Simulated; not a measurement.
# Pr4O4Mg2, PBE +U: a self-consistent calculation at fixed positions

Program: an electronic-structure code (development build), plane waves with its own PAW datasets. The cell is a known structure type with other elements put in, at an estimated volume. It was generated, and needn't be a real material.

## Input

Lengths are in Å, energies in eV and positions fractional. Keys for the starting density, mixing and convergence are left out.

```yaml
crystal:
  lattice:
    - [0.0, 7.71301476, 0.0]
    - [3.85650738, 0.0, 0.0]
    - [1.92825419, 1.92825419, -6.11249073]
  atoms:
    - { symbol: Pr, position: [0.17047, 0.34094, 0.31812], spin: 2.0 }
    - { symbol: Pr, position: [0.67047, 0.34094, 0.31812], spin: 2.0 }
    - { symbol: Pr, position: [0.32953, 0.65906, 0.68188], spin: 2.0 }
    - { symbol: Pr, position: [0.82953, 0.65906, 0.68188], spin: 2.0 }
    - { symbol: O, position: [0.125, 0.75, 0.5] }
    - { symbol: O, position: [0.625, 0.75, 0.5] }
    - { symbol: O, position: [0.375, 0.25, 0.5] }
    - { symbol: O, position: [0.875, 0.25, 0.5] }
    - { symbol: Mg, position: [0.0, 0.0, 0.0] }
    - { symbol: Mg, position: [0.5, 0.0, 0.0] }
kpoints:
  mp_grid: { grid: [3, 5, 3], shift: [0.5, 0.0, 0.5] }
magnetization:
  spin_polarized: true
scf:
  occupations: { method: fermi_dirac }
hamiltonian:
  pseudopotentials: { kind: paw }
  xc: pbe
  hubbard:
    projectors: all-electron-ortho-atomic
    sites:
      - { species: Pr, l: f, u_eff: 3.51 }
      - { species: O, l: p, u_eff: 0.0 }
    v: [{ species: [Pr, O], l: [f, p], v: 0.25, r_cut: 2.671 }]
total_charge: 2
basis:
  ecutwfc: 420
```

## Result

- Free energy: -33888.1846 eV per cell, -3388.8185 eV per atom (its zero depends on the PAW datasets)
- Energy extrapolated to zero smearing: -33888.1384 eV per cell
- Valence electrons: 94
- k-points at the start of the run: 23 (the crystal's symmetry wasn't imposed)
- Spin: collinear
- Total spin moment of the cell: about 8.4 μB

Electrons near each atom are the smooth valence density's integral over a sphere (radii in Å: Pr 1.40, O 0.95, Mg 1.40). The spheres may overlap, only waves up to 11 Å⁻¹ are summed, and the values aren't ionic charges. The spin moments are the program's own, from other spheres that don't overlap.

| Atom | Electrons | Spin moment, μB |
|---|---|---|
| Pr 1 | 10.61 | 1.83 |
| Pr 2 | 10.61 | 1.83 |
| Pr 3 | 10.61 | 1.83 |
| Pr 4 | 10.61 | 1.83 |
| O 5 | 5.78 | -0.03 |
| O 6 | 5.78 | -0.03 |
| O 7 | 5.78 | -0.03 |
| O 8 | 5.78 | -0.03 |
| Mg 9 | 8.84 | 0.06 |
| Mg 10 | 8.84 | 0.06 |

Long-wave Fourier components of the smooth valence density, as its integral over the cell times exp(-iG·r), in electrons:

| h k l | d, Å | Re | Im |
|---|---|---|---|
| 0 0 1 | 6.112 | -21.7 | 0.00 |
| 0 1 1 | 3.678 | -0.27 | 0.00 |
| 2 0 1 | 3.678 | -0.28 | 0.00 |
| 0 1 0 | 3.678 | -0.27 | 0.00 |
| 2 0 0 | 3.678 | -0.28 | 0.00 |
| 0 0 2 | 3.056 | 18.1 | 0.00 |
| 0 1 2 | 2.801 | 34.0 | 0.00 |
| 2 0 2 | 2.801 | 34.0 | 0.01 |
| 0 1 -1 | 2.801 | 34.0 | 0.00 |
| 2 0 -1 | 2.801 | 34.0 | 0.01 |
| 2 -1 0 | 2.727 | 15.9 | -0.03 |
| 2 1 1 | 2.727 | 15.9 | -0.03 |
| 2 1 2 | 2.490 | 21.7 | -0.02 |
| 2 -1 1 | 2.490 | 21.7 | -0.02 |

This state isn't known to be the ground state. An open f shell has many self-consistent states, and a run often ends in a higher one.
